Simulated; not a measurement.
# SeRb2Cl6, r2SCAN: a self-consistent calculation at fixed positions

Program: an electronic-structure code (development build), plane waves with its own PAW datasets. The cell is strained, with displaced atoms. It was generated, and needn't be a real material.

## Input

Lengths are in Å, energies in eV and positions fractional. Keys for the starting density, mixing and convergence are left out.

```yaml
crystal:
  lattice:
    - [-0.022519, 5.11626, 5.013851]
    - [5.080823, -0.047273, 5.038604]
    - [5.055116, 5.115307, -0.021566]
  atoms:
    - { symbol: Se, position: [0.017292, 0.979377, 0.986932] }
    - { symbol: Rb, position: [0.272531, 0.252048, 0.231538] }
    - { symbol: Rb, position: [0.743788, 0.759744, 0.760935] }
    - { symbol: Cl, position: [0.773647, 0.25672, 0.211652] }
    - { symbol: Cl, position: [0.24204, 0.78521, 0.205053] }
    - { symbol: Cl, position: [0.22827, 0.749439, 0.762809] }
    - { symbol: Cl, position: [0.746126, 0.249922, 0.753559] }
    - { symbol: Cl, position: [0.226615, 0.249376, 0.753983] }
    - { symbol: Cl, position: [0.730945, 0.79336, 0.236394] }
kpoints:
  mp_grid: { grid: [3, 3, 3], shift: [0.0, 0.0, 0.0] }
magnetization:
  spin_polarized: false
scf:
  occupations: { method: fermi_dirac }
  lower_state_search: "off"
hamiltonian:
  pseudopotentials: { kind: paw }
  xc: r2scan
basis:
  ecutwfc: 500
```

## Result

- Free energy: -18546.7655 eV per cell, -2060.7517 eV per atom (its zero depends on the PAW datasets)
- Energy extrapolated to zero smearing: -18546.7655 eV per cell
- Valence electrons: 76
- k-points at the start of the run: 14
- Spin: not polarised

Electrons near each atom are the smooth valence density's integral over a sphere (radii in Å: Se 1.40, Rb 1.40, Cl 1.28). The spheres may overlap, only waves up to 11 Å⁻¹ are summed, and the values aren't ionic charges.

| Atom | Electrons |
|---|---|
| Se 1 | 14.84 |
| Rb 2 | 7.45 |
| Rb 3 | 7.44 |
| Cl 4 | 6.17 |
| Cl 5 | 6.21 |
| Cl 6 | 6.20 |
| Cl 7 | 6.16 |
| Cl 8 | 6.18 |
| Cl 9 | 6.19 |

Long-wave Fourier components of the smooth valence density, as the integral over the cell of the density times exp(-iG·r), in electrons:

| h k l | d, Å | Re | Im |
|---|---|---|---|
| 0 1 0 | 5.909 | 16.8 | 1.15 |
| 1 0 0 | 5.870 | 14.6 | -1.18 |
| 0 0 1 | 5.869 | 19.5 | 1.60 |
| 1 1 1 | 5.836 | 15.2 | 1.52 |
| 1 0 1 | 5.139 | 11.6 | 0.81 |
| 0 1 1 | 5.079 | 11.2 | 1.40 |
| 1 1 0 | 5.037 | 11.3 | 0.35 |
| 1 -1 0 | 3.630 | 12.6 | -2.05 |
| 0 1 -1 | 3.614 | 13.7 | 2.49 |
| 1 1 2 | 3.596 | 13.3 | -0.48 |
| 2 1 1 | 3.581 | 13.0 | -3.05 |
| 1 2 1 | 3.577 | 12.9 | 1.80 |
| 1 0 -1 | 3.575 | 13.0 | -3.92 |
| 1 -1 1 | 3.106 | 9.53 | -1.88 |

This state isn't known to be the ground state.
